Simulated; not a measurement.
# Te4K4Na4, r2SCAN: a self-consistent calculation at fixed positions

Program: an electronic-structure code (development build), plane waves with its own PAW datasets. The cell is strained, with displaced atoms. It was generated, and needn't be a real material.

## Input

Lengths are in Å, energies in eV and positions fractional. Keys for the starting density, mixing and convergence are left out.

```yaml
crystal:
  lattice:
    - [8.09719, 0.075878, -0.061054]
    - [0.045718, 5.115637, -0.060763]
    - [-0.066385, -0.109656, 8.856996]
  atoms:
    - { symbol: Te, position: [0.273144, 0.232277, 0.901186] }
    - { symbol: Te, position: [0.246786, 0.795351, 0.421363] }
    - { symbol: Te, position: [0.814887, 0.264547, 0.598464] }
    - { symbol: Te, position: [0.703037, 0.796149, 0.077277] }
    - { symbol: K, position: [0.011724, 0.226226, 0.211756] }
    - { symbol: K, position: [0.458867, 0.759193, 0.699111] }
    - { symbol: K, position: [0.502095, 0.261667, 0.314097] }
    - { symbol: K, position: [0.999117, 0.816312, 0.828883] }
    - { symbol: Na, position: [0.147037, 0.31371, 0.568631] }
    - { symbol: Na, position: [0.354749, 0.760403, 0.08301] }
    - { symbol: Na, position: [0.64452, 0.256149, 0.92675] }
    - { symbol: Na, position: [0.856416, 0.761098, 0.415355] }
kpoints:
  mp_grid: { grid: [3, 4, 2], shift: [0.5, 0.0, 0.5] }
magnetization:
  spin_polarized: false
scf:
  occupations: { method: fermi_dirac }
  lower_state_search: "off"
hamiltonian:
  pseudopotentials: { kind: paw }
  xc: r2scan
basis:
  ecutwfc: 500
```

## Result

- Free energy: -40116.8335 eV per cell, -3343.0695 eV per atom (its zero depends on the PAW datasets)
- Energy extrapolated to zero smearing: -40116.8335 eV per cell
- Valence electrons: 136
- k-points at the start of the run: 12
- Spin: not polarised

Electrons near each atom are the smooth valence density's integral over a sphere (radii in Å: Te 1.40, K 1.40, Na 1.40). The spheres may overlap, only waves up to 11 Å⁻¹ are summed, and the values aren't ionic charges.

| Atom | Electrons |
|---|---|
| Te 1 | 14.25 |
| Te 2 | 14.27 |
| Te 3 | 14.23 |
| Te 4 | 14.26 |
| K 5 | 7.84 |
| K 6 | 7.88 |
| K 7 | 7.85 |
| K 8 | 7.87 |
| Na 9 | 8.40 |
| Na 10 | 8.34 |
| Na 11 | 8.35 |
| Na 12 | 8.28 |

Long-wave Fourier components of the smooth valence density, as the integral over the cell of the density times exp(-iG·r), in electrons:

| h k l | d, Å | Re | Im |
|---|---|---|---|
| 0 0 1 | 8.854 | 0.04 | 1.65 |
| 1 0 0 | 8.095 | -0.08 | -4.31 |
| 1 0 -1 | 6.019 | -18.5 | 0.46 |
| 1 0 1 | 5.931 | -15.6 | 6.35 |
| 0 1 0 | 5.114 | 9.29 | -0.87 |
| 0 1 -1 | 4.475 | -9.58 | 4.38 |
| 0 0 2 | 4.427 | 19.7 | 3.79 |
| 0 1 1 | 4.383 | 21.6 | -1.37 |
| 1 1 0 | 4.359 | 1.90 | -6.57 |
| 1 -1 0 | 4.289 | -0.81 | 5.48 |
| 2 0 0 | 4.048 | -24.3 | 7.09 |
| 1 1 -1 | 3.956 | -17.2 | 3.95 |
| 1 0 -2 | 3.909 | -20.0 | 1.45 |
| 1 -1 1 | 3.879 | 19.4 | -1.51 |

This state isn't known to be the ground state.
